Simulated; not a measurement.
# Mg4Nd2Si4, PBE: a self-consistent calculation at fixed positions

Program: an electronic-structure code (development build), plane waves with its own PAW datasets. The cell is a known structure type with other elements put in, at an estimated volume. It was generated, and needn't be a real material.

## Input

Lengths are in Å, energies in eV and positions fractional. Keys for the starting density, mixing and convergence are left out.

```yaml
crystal:
  lattice:
    - [4.05578204, 4.05578204, 0.0]
    - [-4.05578204, 4.05578204, 0.0]
    - [2.02789102, 2.02789102, -5.40632897]
  atoms:
    - { symbol: Mg, position: [0.0, 0.75, 0.5] }
    - { symbol: Mg, position: [0.5, 0.25, 0.5] }
    - { symbol: Mg, position: [0.0, 0.25, 0.5] }
    - { symbol: Mg, position: [0.5, 0.75, 0.5] }
    - { symbol: Nd, position: [0.0, 0.0, 0.0] }
    - { symbol: Nd, position: [0.5, 0.5, 0.0] }
    - { symbol: Si, position: [0.375, 0.0, 0.25] }
    - { symbol: Si, position: [0.875, 0.5, 0.25] }
    - { symbol: Si, position: [0.125, 0.5, 0.75] }
    - { symbol: Si, position: [0.625, 0.0, 0.75] }
kpoints:
  mp_grid: { grid: [4, 3, 4], shift: [0.0, 0.0, 0.5] }
magnetization:
  spin_polarized: false
scf:
  occupations: { method: cold, width: 0.0149 }
hamiltonian:
  pseudopotentials: { kind: paw }
  xc: pbe
basis:
  ecutwfc: 420
```

## Result

- Free energy: -24897.8259 eV per cell, -2489.7826 eV per atom (its zero depends on the PAW datasets)
- Energy extrapolated to zero smearing: -24897.8245 eV per cell
- Valence electrons: 84
- k-points at the start of the run: 12
- Spin: not polarised

Electrons near each atom are the smooth valence density's integral over a sphere (radii in Å: Mg 1.40, Nd 1.40, Si 1.40). The spheres may overlap, only waves up to 11 Å⁻¹ are summed, and the values aren't ionic charges.

| Atom | Electrons |
|---|---|
| Mg 1 | 9.55 |
| Mg 2 | 9.55 |
| Mg 3 | 9.55 |
| Mg 4 | 9.55 |
| Nd 5 | 11.54 |
| Nd 6 | 11.54 |
| Si 7 | 3.53 |
| Si 8 | 3.53 |
| Si 9 | 3.53 |
| Si 10 | 3.53 |

Long-wave Fourier components of the smooth valence density, as its integral over the cell times exp(-iG·r), in electrons:

| h k l | d, Å | Re | Im |
|---|---|---|---|
| 0 0 1 | 5.406 | -13.6 | 0.00 |
| 1 1 0 | 3.797 | 11.5 | 0.00 |
| 1 1 1 | 3.797 | 11.5 | 0.00 |
| 1 -1 0 | 3.797 | 11.5 | 0.00 |
| 1 -1 1 | 3.797 | 11.5 | 0.00 |
| 0 2 0 | 2.868 | -12.0 | 0.00 |
| 2 0 1 | 2.868 | -12.0 | 0.00 |
| 0 0 2 | 2.703 | 35.1 | 0.00 |
| 1 1 2 | 2.694 | 13.6 | 0.00 |
| 1 1 -1 | 2.694 | 13.6 | 0.00 |
| 1 -1 2 | 2.694 | 13.6 | 0.00 |
| 1 -1 -1 | 2.694 | 13.6 | 0.00 |
| 0 2 1 | 2.534 | 36.2 | 0.00 |
| 0 2 -1 | 2.534 | 36.2 | 0.00 |

This state isn't known to be the ground state.
